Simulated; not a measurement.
# Fe4S8O6Se2Ag6N2, revPBE +U: a self-consistent calculation at fixed positions

Program: an electronic-structure code (development build), plane waves with its own PAW datasets. The cell is a stack of two films. It was generated, and needn't be a real material.

## Input

Lengths are in Å, energies in eV and positions fractional. Keys for the starting density, mixing and convergence are left out.

```yaml
crystal:
  lattice:
    - [5.807232, 0.003069, -0.026421]
    - [0.004267, 8.15409, -0.064392]
    - [-0.041798, -0.073295, 9.361914]
  atoms:
    - { symbol: Fe, position: [0.054943, 0.984348, 0.139147] }
    - { symbol: Fe, position: [0.05246, 0.484869, 0.139136] }
    - { symbol: Fe, position: [0.555431, 0.234555, 0.321671] }
    - { symbol: Fe, position: [0.5609, 0.738221, 0.319996] }
    - { symbol: S, position: [0.670811, 0.606011, 0.138359] }
    - { symbol: S, position: [0.433408, 0.989432, 0.051455] }
    - { symbol: S, position: [0.928422, 0.23927, 0.048564] }
    - { symbol: S, position: [0.182988, 0.112932, 0.322263] }
    - { symbol: S, position: [0.444796, 0.358445, 0.141355] }
    - { symbol: S, position: [0.680066, 0.984809, 0.235322] }
    - { symbol: S, position: [0.175725, 0.727771, 0.232531] }
    - { symbol: S, position: [0.927117, 0.362865, 0.320428] }
    - { symbol: O, position: [0.990457, 0.465478, 0.643322] }
    - { symbol: O, position: [0.687274, 0.345822, 0.824259] }
    - { symbol: O, position: [0.945711, 0.151382, 0.668399] }
    - { symbol: O, position: [0.180744, 0.797789, 0.824013] }
    - { symbol: O, position: [0.452893, 0.986999, 0.663569] }
    - { symbol: O, position: [0.492501, 0.67397, 0.646575] }
    - { symbol: Se, position: [0.819574, 0.315638, 0.6504] }
    - { symbol: Se, position: [0.314746, 0.820459, 0.649846] }
    - { symbol: Ag, position: [0.807353, 0.973328, 0.845404] }
    - { symbol: Ag, position: [0.320975, 0.389775, 0.552847] }
    - { symbol: Ag, position: [0.680138, 0.592013, 0.925457] }
    - { symbol: Ag, position: [0.823135, 0.734611, 0.551367] }
    - { symbol: Ag, position: [0.182958, 0.550371, 0.928793] }
    - { symbol: Ag, position: [0.324678, 0.167456, 0.843089] }
    - { symbol: "N", position: [0.647149, 0.317293, 0.488337] }
    - { symbol: "N", position: [0.135455, 0.814792, 0.48597] }
kpoints:
  mp_grid: { grid: [3, 3, 2], shift: [0.0, 0.5, 0.0] }
magnetization:
  spin_polarized: false
scf:
  occupations: { method: fermi_dirac }
  lower_state_search: "off"
hamiltonian:
  pseudopotentials: { kind: paw }
  xc: revpbe
  hubbard:
    projectors: all-electron-ortho-atomic
    sites: [{ species: Fe, l: d, u_eff: 2.92 }]
basis:
  ecutwfc: 420
```

## Result

- Free energy: -85845.1073 eV per cell, -3065.8967 eV per atom (its zero depends on the PAW datasets)
- Energy extrapolated to zero smearing: -85844.9571 eV per cell
- Valence electrons: 304
- k-points at the start of the run: 10
- Spin: not polarised

Electrons near each atom are the smooth valence density's integral over a sphere (radii in Å: Fe 1.40, S 1.32, O 0.95, Se 1.40, Ag 1.40, N 1.02). The spheres may overlap, only waves up to 11 Å⁻¹ are summed, and the values aren't ionic charges.

| Atom | Electrons |
|---|---|
| Fe 1 | 15.94 |
| Fe 2 | 16.41 |
| Fe 3 | 16.53 |
| Fe 4 | 15.72 |
| S 5 | 5.91 |
| S 6 | 5.31 |
| S 7 | 5.24 |
| S 8 | 5.28 |
| S 9 | 5.37 |
| S 10 | 5.43 |
| S 11 | 5.29 |
| S 12 | 5.34 |
| O 13 | 5.90 |
| O 14 | 5.61 |
| O 15 | 5.93 |
| O 16 | 5.59 |
| O 17 | 5.86 |
| O 18 | 5.89 |
| Se 19 | 18.14 |
| Se 20 | 17.84 |
| Ag 21 | 17.81 |
| Ag 22 | 18.06 |
| Ag 23 | 18.39 |
| Ag 24 | 18.13 |
| Ag 25 | 18.11 |
| Ag 26 | 17.87 |
| N 27 | 5.03 |
| N 28 | 4.73 |

Eigenvalues of the Hubbard occupation matrices (for one spin):

- Fe 1 3d: 0.35 0.40 0.87 0.90 0.94
- Fe 2 3d: 0.36 0.54 0.79 0.90 0.93
- Fe 3 3d: 0.35 0.47 0.75 0.92 0.93
- Fe 4 3d: 0.27 0.33 0.93 0.95 0.96

Long-wave Fourier components of the smooth valence density, as its integral over the cell times exp(-iG·r), in electrons:

| h k l | d, Å | Re | Im |
|---|---|---|---|
| 0 0 1 | 9.361 | 3.62 | 27.0 |
| 0 1 0 | 8.153 | -17.6 | 1.82 |
| 0 1 -1 | 6.197 | 1.71 | -2.02 |
| 0 1 1 | 6.101 | -0.26 | 1.42 |
| 1 0 0 | 5.807 | -0.96 | 1.99 |
| 1 0 -1 | 4.955 | 19.0 | -8.95 |
| 1 0 1 | 4.915 | 21.0 | -5.86 |
| 1 1 0 | 4.732 | -4.99 | -0.92 |
| 1 -1 0 | 4.728 | -0.18 | -3.33 |
| 0 0 2 | 4.680 | -11.7 | -13.7 |
| 1 1 -1 | 4.251 | -7.81 | -1.36 |
| 1 -1 1 | 4.223 | 1.77 | -2.68 |
| 1 -1 -1 | 4.217 | 6.32 | 10.8 |
| 1 1 1 | 4.195 | -0.20 | 5.58 |

This state isn't known to be the ground state.
